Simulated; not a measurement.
# Sc2I2O6, a composed functional: a self-consistent calculation at fixed positions

Program: an electronic-structure code (development build), plane waves with its own PAW datasets. The cell is a known structure type with other elements put in, then strained and with its atoms displaced. It was generated, and needn't be a real material.

## Input

Lengths are in Å, energies in eV and positions fractional. Keys for the starting density, mixing and convergence are left out.

```yaml
crystal:
  lattice:
    - [2.992138, 5.218828, -0.000792]
    - [-2.980549, 5.212137, 0.01959]
    - [-0.022083, -3.467283, 5.39942]
  atoms:
    - { symbol: Sc, position: [0.252652, 0.229487, 0.656795] }
    - { symbol: Sc, position: [0.681599, 0.766528, 0.139362] }
    - { symbol: I, position: [0.027449, 0.024655, 0.024997] }
    - { symbol: I, position: [0.557842, 0.456259, 0.492818] }
    - { symbol: O, position: [0.139154, 0.441468, 0.339116] }
    - { symbol: O, position: [0.746557, 0.124758, 0.27909] }
    - { symbol: O, position: [0.412073, 0.785946, 0.347293] }
    - { symbol: O, position: [0.276178, 0.911656, 0.801772] }
    - { symbol: O, position: [0.897094, 0.656965, 0.844124] }
    - { symbol: O, position: [0.590165, 0.298748, 0.766074] }
kpoints:
  mp_grid: { grid: [4, 4, 4], shift: [0.0, 0.0, 0.5] }
magnetization:
  spin_polarized: false
scf:
  occupations: { method: gaussian, width: 0.0103 }
  lower_state_search: "off"
hamiltonian:
  pseudopotentials: { kind: paw }
  xc: { exchange: slater, correlation: lda }
basis:
  ecutwfc: 420
```

## Result

- Free energy: -22216.1085 eV per cell, -2221.6108 eV per atom (its zero depends on the PAW datasets)
- Energy extrapolated to zero smearing: -22216.1085 eV per cell
- Valence electrons: 92
- k-points at the start of the run: 32
- Spin: not polarised

Electrons near each atom are the smooth valence density's integral over a sphere (radii in Å: Sc 1.40, I 1.40, O 0.95). The spheres may overlap, only waves up to 11 Å⁻¹ are summed, and the values aren't ionic charges.

| Atom | Electrons |
|---|---|
| Sc 1 | 9.39 |
| Sc 2 | 9.29 |
| I 3 | 14.89 |
| I 4 | 15.08 |
| O 5 | 5.44 |
| O 6 | 5.65 |
| O 7 | 5.49 |
| O 8 | 5.47 |
| O 9 | 5.44 |
| O 10 | 5.56 |

Long-wave Fourier components of the smooth valence density, as its integral over the cell times exp(-iG·r), in electrons:

| h k l | d, Å | Re | Im |
|---|---|---|---|
| 0 0 1 | 5.406 | -1.01 | -1.47 |
| 1 1 -1 | 4.960 | -1.70 | -1.07 |
| 0 1 0 | 4.944 | 2.35 | -3.88 |
| 1 0 0 | 4.936 | -5.23 | 0.82 |
| 1 1 0 | 4.394 | 11.1 | -7.04 |
| 1 0 -1 | 4.378 | 13.8 | 5.47 |
| 0 1 -1 | 4.349 | 15.7 | 13.8 |
| 0 1 1 | 3.204 | 29.1 | 9.08 |
| 1 1 -2 | 3.195 | 20.6 | -12.7 |
| 1 0 1 | 3.188 | 29.1 | 4.74 |
| 2 1 -1 | 3.008 | 16.9 | -11.0 |
| 1 2 -1 | 3.002 | 16.7 | -4.70 |
| 1 -1 0 | 2.986 | 17.7 | -5.43 |
| 1 1 1 | 2.759 | -1.71 | -4.34 |

This state isn't known to be the ground state.
